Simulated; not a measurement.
# Tb2Al4B4, r2SCAN: a self-consistent calculation at fixed positions

Program: an electronic-structure code (development build), plane waves with its own PAW datasets. The cell is a known structure type with other elements put in, at an estimated volume. It was generated, and needn't be a real material.

## Input

Lengths are in Å, energies in eV and positions fractional. Keys for the starting density, mixing and convergence are left out.

```yaml
crystal:
  lattice:
    - [0.0, 6.74971428, 0.0]
    - [3.89695113, 0.0, 0.0]
    - [0.0, 0.0, 6.17992757]
  atoms:
    - { symbol: Tb, position: [0.0, 0.0, 0.0] }
    - { symbol: Tb, position: [0.5, 0.5, 0.0] }
    - { symbol: Al, position: [0.33335, 0.99995, 0.6432] }
    - { symbol: Al, position: [0.83335, 0.49995, 0.6432] }
    - { symbol: Al, position: [0.16665, 0.50005, 0.3568] }
    - { symbol: Al, position: [0.66665, 5.0e-05, 0.3568] }
    - { symbol: B, position: [0.33335, 0.99995, 0.2617] }
    - { symbol: B, position: [0.83335, 0.49995, 0.2617] }
    - { symbol: B, position: [0.16665, 0.50005, 0.7383] }
    - { symbol: B, position: [0.66665, 5.0e-05, 0.7383] }
kpoints:
  mp_grid: { grid: [3, 5, 3], shift: [0.5, 0.5, 0.5] }
magnetization:
  spin_polarized: true
scf:
  occupations: { method: fermi_dirac }
hamiltonian:
  pseudopotentials: { kind: paw }
  xc: r2scan
basis:
  ecutwfc: 500
```

## Result

- Free energy: -22704.2683 eV per cell, -2270.4268 eV per atom (its zero depends on the PAW datasets)
- Energy extrapolated to zero smearing: -22704.1644 eV per cell
- Valence electrons: 62
- k-points at the start of the run: 23
- Spin: collinear
- Total spin moment of the cell: about 12.1 μB

Electrons near each atom are the smooth valence density's integral over a sphere (radii in Å: Tb 1.40, Al 1.40, B 1.15). The spheres may overlap, only waves up to 11 Å⁻¹ are summed, and the values aren't ionic charges. The spin moments are the program's own, from other spheres that don't overlap.

| Atom | Electrons | Spin moment, μB |
|---|---|---|
| Tb 1 | 16.70 | 6.08 |
| Tb 2 | 16.70 | 6.08 |
| Al 3 | 2.22 | -0.01 |
| Al 4 | 2.22 | -0.01 |
| Al 5 | 2.22 | -0.01 |
| Al 6 | 2.22 | -0.01 |
| B 7 | 2.69 | -0.05 |
| B 8 | 2.69 | -0.05 |
| B 9 | 2.69 | -0.05 |
| B 10 | 2.69 | -0.05 |

Long-wave Fourier components of the smooth valence density, as its integral over the cell times exp(-iG·r), in electrons:

| h k l | d, Å | Re | Im |
|---|---|---|---|
| 0 0 1 | 6.180 | 27.1 | 0.00 |
| 1 1 0 | 3.375 | 20.0 | 0.00 |
| 1 -1 0 | 3.375 | 20.0 | 0.00 |
| 2 0 0 | 3.375 | 20.0 | 0.00 |
| 0 0 2 | 3.090 | 16.9 | 0.00 |
| 1 1 1 | 2.962 | 19.8 | 0.00 |
| 1 1 -1 | 2.962 | 27.0 | 0.00 |
| 1 -1 1 | 2.962 | 19.8 | 0.00 |
| 1 -1 -1 | 2.962 | 27.0 | 0.00 |
| 2 0 1 | 2.962 | 27.1 | 0.00 |
| 2 0 -1 | 2.962 | 19.8 | 0.00 |
| 1 1 2 | 2.279 | 19.6 | 0.00 |
| 1 1 -2 | 2.279 | 18.9 | 0.00 |
| 1 -1 2 | 2.279 | 19.6 | 0.00 |

This state isn't known to be the ground state. An open f shell has many self-consistent states, and a run often ends in a higher one.
